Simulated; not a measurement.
# Ir2B2Ba, r2SCAN: a self-consistent calculation at fixed positions

Program: an electronic-structure code (development build), plane waves with its own PAW datasets. The cell is strained, with displaced atoms. It was generated, and needn't be a real material.

## Input

Lengths are in Å, energies in eV and positions fractional. Keys for the starting density, mixing and convergence are left out.

```yaml
crystal:
  lattice:
    - [0.093224, 3.984738, 0.076408]
    - [3.935896, 0.093224, -0.055639]
    - [2.095204, 1.928233, -5.737839]
  atoms:
    - { symbol: Ir, position: [0.750594, 0.223793, 0.535239] }
    - { symbol: Ir, position: [0.288671, 0.744795, 0.496243] }
    - { symbol: B, position: [0.413208, 0.355159, 0.237785] }
    - { symbol: B, position: [0.604872, 0.69016, 0.7582] }
    - { symbol: Ba, position: [0.001079, 0.965077, 0.988207] }
kpoints:
  mp_grid: { grid: [5, 5, 3], shift: [0.5, 0.5, 0.5] }
magnetization:
  spin_polarized: false
scf:
  occupations: { method: gaussian, width: 0.0818 }
  lower_state_search: "off"
hamiltonian:
  pseudopotentials: { kind: paw }
  xc: r2scan
basis:
  ecutwfc: 500
```

## Result

- Free energy: -30173.3761 eV per cell, -6034.6752 eV per atom (its zero depends on the PAW datasets)
- Energy extrapolated to zero smearing: -30173.3693 eV per cell
- Valence electrons: 50
- k-points at the start of the run: 38
- Spin: not polarised

Electrons near each atom are the smooth valence density's integral over a sphere (radii in Å: Ir 1.40, B 1.15, Ba 1.40). The spheres may overlap, only waves up to 11 Å⁻¹ are summed, and the values aren't ionic charges.

| Atom | Electrons |
|---|---|
| Ir 1 | 15.96 |
| Ir 2 | 15.87 |
| B 3 | 2.32 |
| B 4 | 2.62 |
| Ba 5 | 7.46 |

Long-wave Fourier components of the smooth valence density, as its integral over the cell times exp(-iG·r), in electrons:

| h k l | d, Å | Re | Im |
|---|---|---|---|
| 0 0 1 | 5.743 | -21.3 | 3.41 |
| 1 0 0 | 3.807 | -0.95 | 0.51 |
| 0 1 1 | 3.754 | 2.82 | 1.82 |
| 1 0 1 | 3.715 | 2.51 | 0.44 |
| 0 1 0 | 3.686 | 4.54 | 1.46 |
| 0 0 2 | 2.872 | 18.6 | -3.27 |
| 1 1 1 | 2.866 | -13.4 | 2.74 |
| 1 0 -1 | 2.815 | 8.61 | -0.41 |
| 0 1 2 | 2.784 | 0.27 | 1.25 |
| 1 -1 0 | 2.732 | -12.8 | 3.57 |
| 1 0 2 | 2.706 | 6.37 | -0.40 |
| 0 1 -1 | 2.703 | 1.09 | -0.53 |
| 1 1 0 | 2.572 | 18.7 | 0.17 |
| 1 1 2 | 2.558 | 18.9 | -2.88 |

This state isn't known to be the ground state.
